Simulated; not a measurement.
# TeSc3Si, r2SCAN: a self-consistent calculation at fixed positions

Program: an electronic-structure code (development build), plane waves with its own PAW datasets. The cell is a known structure type with other elements put in, at an estimated volume. It was generated, and needn't be a real material.

## Input

Lengths are in Å, energies in eV and positions fractional. Keys for the starting density, mixing and convergence are left out.

```yaml
crystal:
  lattice:
    - [4.666483, 0.0, 0.0]
    - [0.0, 4.666483, 0.0]
    - [0.0, 0.0, 4.666483]
  atoms:
    - { symbol: Te, position: [0.0, 0.0, 0.0] }
    - { symbol: Sc, position: [0.0, 0.5, 0.5] }
    - { symbol: Sc, position: [0.5, 0.0, 0.5] }
    - { symbol: Sc, position: [0.5, 0.5, 0.0] }
    - { symbol: Si, position: [0.5, 0.5, 0.5] }
kpoints:
  mp_grid: { grid: [4, 4, 4], shift: [0.5, 0.5, 0.5] }
magnetization:
  spin_polarized: false
scf:
  occupations: { method: fermi_dirac }
  lower_state_search: "off"
hamiltonian:
  pseudopotentials: { kind: paw }
  xc: r2scan
basis:
  ecutwfc: 500
```

## Result

- Free energy: -14056.6807 eV per cell, -2811.3361 eV per atom (its zero depends on the PAW datasets)
- Energy extrapolated to zero smearing: -14056.6038 eV per cell
- Valence electrons: 53
- k-points at the start of the run: 4
- Spin: not polarised

Electrons near each atom are the smooth valence density's integral over a sphere (radii in Å: Te 1.40, Sc 1.40, Si 1.40). The spheres may overlap, only waves up to 11 Å⁻¹ are summed, and the values aren't ionic charges.

| Atom | Electrons |
|---|---|
| Te 1 | 14.12 |
| Sc 2 | 9.86 |
| Sc 3 | 9.86 |
| Sc 4 | 9.86 |
| Si 5 | 4.43 |

Long-wave Fourier components of the smooth valence density, as its integral over the cell times exp(-iG·r), in electrons:

| h k l | d, Å | Re | Im |
|---|---|---|---|
| 0 0 1 | 4.667 | 1.36 | 0.00 |
| 0 1 0 | 4.667 | 1.36 | 0.00 |
| 1 0 0 | 4.667 | 1.36 | 0.00 |
| 0 1 1 | 3.300 | 4.97 | 0.00 |
| 0 1 -1 | 3.300 | 4.97 | 0.00 |
| 1 0 1 | 3.300 | 4.97 | 0.00 |
| 1 0 -1 | 3.300 | 4.97 | 0.00 |
| 1 1 0 | 3.300 | 4.97 | 0.00 |
| 1 -1 0 | 3.300 | 4.97 | 0.00 |
| 1 1 1 | 2.694 | 24.9 | 0.00 |
| 1 1 -1 | 2.694 | 24.9 | 0.00 |
| 1 -1 1 | 2.694 | 24.9 | 0.00 |
| 1 -1 -1 | 2.694 | 24.9 | 0.00 |
| 0 0 2 | 2.333 | 22.4 | 0.00 |

This state isn't known to be the ground state.
